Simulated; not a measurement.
# Cd2F4Bi, PBE: a self-consistent calculation at fixed positions

Program: an electronic-structure code (development build), plane waves with its own PAW datasets. The cell is a crystal's, with a point defect. It was generated, and needn't be a real material.

## Input

Lengths are in Å, energies in eV and positions fractional. Keys for the starting density, mixing and convergence are left out.

```yaml
crystal:
  lattice:
    - [-2.952213, 5.893475, 2.988334]
    - [2.955774, 0.002334, 2.987227]
    - [2.961567, 2.953144, -0.003459]
  atoms:
    - { symbol: Cd, position: [0.007058, 0.976765, 0.035394] }
    - { symbol: Cd, position: [0.500187, 0.503044, 0.964277] }
    - { symbol: F, position: [0.142391, 0.404567, 0.188413] }
    - { symbol: F, position: [0.630131, 0.878803, 0.200173] }
    - { symbol: F, position: [0.378579, 0.124712, 0.833854] }
    - { symbol: F, position: [0.845926, 0.625383, 0.795317] }
    - { symbol: Bi, position: [0.74648, 0.193333, 0.439655] }
kpoints:
  mp_grid: { grid: [3, 5, 5], shift: [0.5, 0.0, 0.0] }
magnetization:
  spin_polarized: false
scf:
  occupations: { method: fermi_dirac }
  lower_state_search: "off"
hamiltonian:
  pseudopotentials: { kind: paw }
  xc: pbe
basis:
  ecutwfc: 420
```

## Result

- Free energy: -32135.8824 eV per cell, -4590.8403 eV per atom (its zero depends on the PAW datasets)
- Energy extrapolated to zero smearing: -32135.8501 eV per cell
- Valence electrons: 83
- k-points at the start of the run: 38
- Spin: not polarised

Electrons near each atom are the smooth valence density's integral over a sphere (radii in Å: Cd 1.40, F 0.96, Bi 1.40). The spheres may overlap, only waves up to 11 Å⁻¹ are summed, and the values aren't ionic charges.

| Atom | Electrons |
|---|---|
| Cd 1 | 18.68 |
| Cd 2 | 18.70 |
| F 3 | 6.65 |
| F 4 | 6.70 |
| F 5 | 6.67 |
| F 6 | 6.73 |
| Bi 7 | 12.88 |

Long-wave Fourier components of the smooth valence density, as its integral over the cell times exp(-iG·r), in electrons:

| h k l | d, Å | Re | Im |
|---|---|---|---|
| 1 0 0 | 6.843 | -1.72 | 12.6 |
| 0 1 0 | 3.596 | 2.49 | -5.57 |
| 0 1 1 | 3.571 | -5.04 | 1.82 |
| 1 0 1 | 3.566 | 1.09 | -16.9 |
| 0 0 1 | 3.430 | 28.6 | -3.66 |
| 1 1 1 | 3.424 | 16.6 | -4.30 |
| 2 0 0 | 3.421 | 16.7 | -1.92 |
| 1 -1 0 | 3.421 | 20.9 | 0.59 |
| 1 1 0 | 2.989 | 12.5 | 4.99 |
| 1 -1 -1 | 2.958 | 12.2 | -8.92 |
| 2 0 1 | 2.949 | 12.2 | 2.28 |
| 1 0 -1 | 2.731 | -2.12 | -2.36 |
| 2 1 1 | 2.723 | 8.84 | -8.51 |
| 2 -1 0 | 2.709 | -1.24 | -7.81 |

This state isn't known to be the ground state.
